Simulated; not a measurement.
# Rh4O8Mg2, r2SCAN: a self-consistent calculation at fixed positions

Program: an electronic-structure code (development build), plane waves with its own PAW datasets. The cell is a slab in vacuum. It was generated, and needn't be a real material.

## Input

Lengths are in Å, energies in eV and positions fractional. Keys for the starting density, mixing and convergence are left out.

```yaml
crystal:
  lattice:
    - [5.809793, 0.0, 0.0]
    - [-0.026731, 5.840308, 0.0]
    - [0.0, 0.0, 20.15669564]
  atoms:
    - { symbol: Rh, position: [0.426636, 0.80001, 0.47013745] }
    - { symbol: Rh, position: [0.176919, 0.062254, 0.57463303] }
    - { symbol: Rh, position: [0.448508, 0.318547, 0.47265583] }
    - { symbol: Rh, position: [0.691156, 0.072403, 0.5783039] }
    - { symbol: O, position: [0.944218, 0.816905, 0.57829484] }
    - { symbol: O, position: [0.67802, 0.061172, 0.47675068] }
    - { symbol: O, position: [0.942556, 0.308784, 0.57724707] }
    - { symbol: O, position: [0.191252, 0.061485, 0.47473269] }
    - { symbol: O, position: [0.202148, 0.559029, 0.47031349] }
    - { symbol: O, position: [0.438999, 0.302995, 0.56960362] }
    - { symbol: O, position: [0.685387, 0.556979, 0.46893741] }
    - { symbol: O, position: [0.436823, 0.818058, 0.57045497] }
    - { symbol: Mg, position: [0.931609, 0.065218, 0.4216961] }
    - { symbol: Mg, position: [0.927096, 0.556942, 0.52548977] }
kpoints:
  mp_grid: { grid: [3, 3, 1], shift: [0.5, 0.5, 0.0] }
magnetization:
  spin_polarized: false
scf:
  occupations: { method: fermi_dirac, width: 0.0207 }
  lower_state_search: "off"
hamiltonian:
  pseudopotentials: { kind: paw }
  xc: r2scan
efield:
  axis: 3
  dipole_correction: true
  amplitude: -0.182
basis:
  ecutwfc: 500
```

## Result

- Free energy: -34052.5973 eV per cell, -2432.3284 eV per atom (its zero depends on the PAW datasets)
- Energy extrapolated to zero smearing: -34052.5848 eV per cell
- Valence electrons: 136
- k-points at the start of the run: 5
- Spin: not polarised

Electrons near each atom are the smooth valence density's integral over a sphere (radii in Å: Rh 1.40, O 0.95, Mg 1.40). The spheres may overlap, only waves up to 11 Å⁻¹ are summed, and the values aren't ionic charges.

| Atom | Electrons |
|---|---|
| Rh 1 | 16.57 |
| Rh 2 | 16.55 |
| Rh 3 | 16.71 |
| Rh 4 | 16.43 |
| O 5 | 5.70 |
| O 6 | 5.77 |
| O 7 | 5.75 |
| O 8 | 5.76 |
| O 9 | 5.73 |
| O 10 | 5.64 |
| O 11 | 5.74 |
| O 12 | 5.58 |
| Mg 13 | 9.53 |
| Mg 14 | 10.72 |

Long-wave Fourier components of the smooth valence density, as its integral over the cell times exp(-iG·r), in electrons:

| h k l | d, Å | Re | Im |
|---|---|---|---|
| 0 0 1 | 20.157 | -126 | 13.2 |
| 0 0 2 | 10.078 | 99.4 | -21.3 |
| 0 0 3 | 6.719 | -63.0 | 21.0 |
| 0 1 0 | 5.840 | 25.2 | -12.1 |
| 1 0 0 | 5.810 | -11.0 | -3.91 |
| 0 1 1 | 5.610 | -17.3 | 18.5 |
| 0 1 -1 | 5.610 | -25.1 | 2.29 |
| 1 0 1 | 5.582 | 10.1 | 7.99 |
| 1 0 -1 | 5.582 | 13.3 | 0.76 |
| 0 1 2 | 5.053 | 3.84 | -19.6 |
| 0 1 -2 | 5.053 | 17.2 | 7.99 |
| 0 0 4 | 5.039 | 25.9 | -12.1 |
| 1 0 2 | 5.033 | -10.4 | -12.7 |
| 1 0 -2 | 5.033 | -16.5 | 1.67 |

This state isn't known to be the ground state.
